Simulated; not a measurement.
# GeCu2Se4Cd, PBE +U: a self-consistent calculation at fixed positions

Program: an electronic-structure code (development build), plane waves with its own PAW datasets. The cell matches entry 1531472 of the Crystallography Open Database, at 1.006 times its volume per atom.

## Input

Lengths are in Å, energies in eV and positions fractional. Keys for the starting density, mixing and convergence are left out.

```yaml
crystal:
  lattice:
    - [0.0, 5.759491, 0.0]
    - [5.759491, 0.0, 0.0]
    - [2.879745, 2.879745, -5.537506]
  atoms:
    - { symbol: Ge, position: [0.5, 0.5, 0.0] }
    - { symbol: Cu, position: [0.25, 0.75, 0.5] }
    - { symbol: Cu, position: [0.75, 0.25, 0.5] }
    - { symbol: Se, position: [0.4042, 0.4042, 0.7326] }
    - { symbol: Se, position: [0.5958, 0.1368, 0.2674] }
    - { symbol: Se, position: [0.8632, 0.8632, 0.7326] }
    - { symbol: Se, position: [0.1368, 0.5958, 0.2674] }
    - { symbol: Cd, position: [0.0, 0.0, 0.0] }
kpoints:
  mp_grid: { grid: [4, 4, 3], shift: [0.5, 0.5, 0.0] }
magnetization:
  spin_polarized: false
scf:
  occupations: { method: gaussian, width: 0.0729 }
hamiltonian:
  pseudopotentials: { kind: paw }
  xc: pbe
  hubbard:
    projectors: all-electron-ortho-atomic
    sites: [{ species: Cu, l: d, u_eff: 2.83 }]
    double_counting: amf
basis:
  ecutwfc: 420
```

## Result

- Free energy: -47678.7548 eV per cell, -5959.8443 eV per atom (its zero depends on the PAW datasets)
- Energy extrapolated to zero smearing: -47678.7548 eV per cell
- Valence electrons: 136
- k-points at the start of the run: 16
- Spin: not polarised

Electrons near each atom are the smooth valence density's integral over a sphere (radii in Å: Ge 1.40, Cu 1.40, Se 1.40, Cd 1.40). The spheres may overlap, only waves up to 11 Å⁻¹ are summed, and the values aren't ionic charges.

| Atom | Electrons |
|---|---|
| Ge 1 | 13.06 |
| Cu 2 | 18.60 |
| Cu 3 | 18.60 |
| Se 4 | 15.14 |
| Se 5 | 15.14 |
| Se 6 | 15.14 |
| Se 7 | 15.14 |
| Cd 8 | 18.75 |

Eigenvalues of the Hubbard occupation matrices (for one spin):

- Cu 2 3d: 0.97 0.98 0.98 0.99 0.99
- Cu 3 3d: 0.97 0.98 0.98 0.99 0.99

Long-wave Fourier components of the smooth valence density, as its integral over the cell times exp(-iG·r), in electrons:

| h k l | d, Å | Re | Im |
|---|---|---|---|
| 0 0 1 | 5.537 | -11.3 | 0.00 |
| 0 1 0 | 5.110 | 0.45 | 0.00 |
| 0 1 1 | 5.110 | 0.45 | 0.00 |
| 1 0 0 | 5.110 | 0.45 | 0.00 |
| 1 0 1 | 5.110 | 0.45 | 0.00 |
| 1 1 1 | 4.073 | -4.95 | 0.00 |
| 1 -1 0 | 4.073 | -4.95 | 0.00 |
| 1 1 0 | 3.281 | 54.4 | 44.9 |
| 1 1 2 | 3.281 | 54.4 | -44.9 |
| 1 -1 1 | 3.281 | 54.4 | 44.9 |
| 1 -1 -1 | 3.281 | 54.4 | -44.9 |
| 0 1 2 | 3.108 | 8.71 | 0.00 |
| 0 1 -1 | 3.108 | 8.71 | 0.00 |
| 1 0 2 | 3.108 | 8.71 | 0.00 |

This state isn't known to be the ground state.
